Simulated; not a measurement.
# Rh4As12, a composed functional: a self-consistent calculation at fixed positions

Program: an electronic-structure code (development build), plane waves with its own PAW datasets. The cell is strained, with displaced atoms. It was generated, and needn't be a real material.

## Input

Lengths are in Å, energies in eV and positions fractional. Keys for the starting density, mixing and convergence are left out.

```yaml
crystal:
  lattice:
    - [-4.409575, 4.240186, 4.340684]
    - [4.211611, -4.26785, 4.170384]
    - [4.435334, 4.293609, -4.368348]
  atoms:
    - { symbol: Rh, position: [0.498665, 0.493853, 0.500146] }
    - { symbol: Rh, position: [0.991866, 0.004276, 0.505202] }
    - { symbol: Rh, position: [0.500931, 0.994867, 0.993898] }
    - { symbol: Rh, position: [0.002314, 0.498779, 0.99919] }
    - { symbol: As, position: [0.492259, 0.145823, 0.337614] }
    - { symbol: As, position: [0.806975, 0.161927, 0.667938] }
    - { symbol: As, position: [0.503427, 0.844981, 0.641894] }
    - { symbol: As, position: [0.20079, 0.859187, 0.350882] }
    - { symbol: As, position: [0.349495, 0.500439, 0.152447] }
    - { symbol: As, position: [0.649234, 0.779551, 0.137632] }
    - { symbol: As, position: [0.644135, 0.492822, 0.834106] }
    - { symbol: As, position: [0.353009, 0.19668, 0.851979] }
    - { symbol: As, position: [0.141421, 0.35513, 0.503247] }
    - { symbol: As, position: [0.153915, 0.668036, 0.801101] }
    - { symbol: As, position: [0.858856, 0.651044, 0.515805] }
    - { symbol: As, position: [0.834528, 0.336131, 0.190157] }
kpoints:
  mp_grid: { grid: [3, 3, 3], shift: [0.0, 0.0, 0.5] }
magnetization:
  spin_polarized: false
scf:
  occupations: { method: fermi_dirac }
  lower_state_search: "off"
hamiltonian:
  pseudopotentials: { kind: paw }
  xc: { exchange: { b88: 0.12, pbe: 0.88 }, correlation: pbe }
basis:
  ecutwfc: 420
```

## Result

- Free energy: -83914.8623 eV per cell, -5244.6789 eV per atom (its zero depends on the PAW datasets)
- Energy extrapolated to zero smearing: -83914.8510 eV per cell
- Valence electrons: 248
- k-points at the start of the run: 14
- Spin: not polarised

Electrons near each atom are the smooth valence density's integral over a sphere (radii in Å: Rh 1.40, As 1.40). The spheres may overlap, only waves up to 11 Å⁻¹ are summed, and the values aren't ionic charges.

| Atom | Electrons |
|---|---|
| Rh 1 | 16.61 |
| Rh 2 | 16.52 |
| Rh 3 | 16.68 |
| Rh 4 | 16.55 |
| As 5 | 14.12 |
| As 6 | 14.20 |
| As 7 | 14.14 |
| As 8 | 14.08 |
| As 9 | 14.13 |
| As 10 | 14.13 |
| As 11 | 14.19 |
| As 12 | 14.14 |
| As 13 | 14.12 |
| As 14 | 14.26 |
| As 15 | 14.16 |
| As 16 | 14.17 |

Long-wave Fourier components of the smooth valence density, as the integral over the cell of the density times exp(-iG·r), in electrons:

| h k l | d, Å | Re | Im |
|---|---|---|---|
| 1 0 -1 | 6.205 | -17.1 | -1.25 |
| 0 0 1 | 6.089 | -16.3 | 4.01 |
| 1 -1 0 | 6.054 | -18.4 | -1.32 |
| 0 1 -1 | 6.043 | -15.0 | -0.10 |
| 1 0 0 | 6.005 | -18.7 | 0.24 |
| 0 1 0 | 5.926 | -18.0 | -0.77 |
| 1 -1 -1 | 4.320 | -35.9 | 1.10 |
| 1 -1 1 | 4.267 | -35.3 | -0.77 |
| 1 1 -1 | 4.252 | -34.3 | -0.11 |
| 1 0 -2 | 3.577 | -16.8 | 0.69 |
| 2 -1 -1 | 3.555 | -16.1 | -0.39 |
| 1 1 -2 | 3.548 | -19.5 | -1.07 |
| 0 1 -2 | 3.530 | -17.1 | -1.48 |
| 2 0 -1 | 3.526 | -18.2 | -3.33 |

This state isn't known to be the ground state.
